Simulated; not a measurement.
# SbSCa3, r2SCAN: a self-consistent calculation at fixed positions

Program: an electronic-structure code (development build), plane waves with its own PAW datasets. The cell is a known structure type with other elements put in, at an estimated volume. It was generated, and needn't be a real material.

## Input

Lengths are in Å, energies in eV and positions fractional. Keys for the starting density, mixing and convergence are left out.

```yaml
crystal:
  lattice:
    - [4.982218, 0.0, 0.0]
    - [0.0, 4.982218, 0.0]
    - [0.0, 0.0, 4.982218]
  atoms:
    - { symbol: Sb, position: [0.5, 0.5, 0.5] }
    - { symbol: S, position: [0.0, 0.0, 0.0] }
    - { symbol: Ca, position: [0.0, 0.5, 0.5] }
    - { symbol: Ca, position: [0.5, 0.0, 0.5] }
    - { symbol: Ca, position: [0.5, 0.5, 0.0] }
kpoints:
  mp_grid: { grid: [4, 4, 4], shift: [0.5, 0.5, 0.5] }
magnetization:
  spin_polarized: false
scf:
  occupations: { method: fermi_dirac }
  lower_state_search: "off"
hamiltonian:
  pseudopotentials: { kind: paw }
  xc: r2scan
basis:
  ecutwfc: 500
```

## Result

- Free energy: -12868.3861 eV per cell, -2573.6772 eV per atom (its zero depends on the PAW datasets)
- Energy extrapolated to zero smearing: -12868.3208 eV per cell
- Valence electrons: 51
- k-points at the start of the run: 4
- Spin: not polarised

Electrons near each atom are the smooth valence density's integral over a sphere (radii in Å: Sb 1.40, S 1.32, Ca 1.40). The spheres may overlap, only waves up to 11 Å⁻¹ are summed, and the values aren't ionic charges.

| Atom | Electrons |
|---|---|
| Sb 1 | 14.12 |
| S 2 | 5.12 |
| Ca 3 | 8.85 |
| Ca 4 | 8.85 |
| Ca 5 | 8.85 |

Long-wave Fourier components of the smooth valence density, as its integral over the cell times exp(-iG·r), in electrons:

| h k l | d, Å | Re | Im |
|---|---|---|---|
| 0 0 1 | 4.982 | -15.5 | 0.00 |
| 0 1 0 | 4.982 | -15.5 | 0.00 |
| 1 0 0 | 4.982 | -15.5 | 0.00 |
| 0 1 1 | 3.523 | 7.40 | 0.00 |
| 0 1 -1 | 3.523 | 7.40 | 0.00 |
| 1 0 1 | 3.523 | 7.40 | 0.00 |
| 1 0 -1 | 3.523 | 7.40 | 0.00 |
| 1 1 0 | 3.523 | 7.40 | 0.00 |
| 1 -1 0 | 3.523 | 7.40 | 0.00 |
| 1 1 1 | 2.877 | 10.1 | 0.00 |
| 1 1 -1 | 2.877 | 10.1 | 0.00 |
| 1 -1 1 | 2.877 | 10.1 | 0.00 |
| 1 -1 -1 | 2.877 | 10.1 | 0.00 |
| 0 0 2 | 2.491 | 23.3 | 0.00 |

This state isn't known to be the ground state.
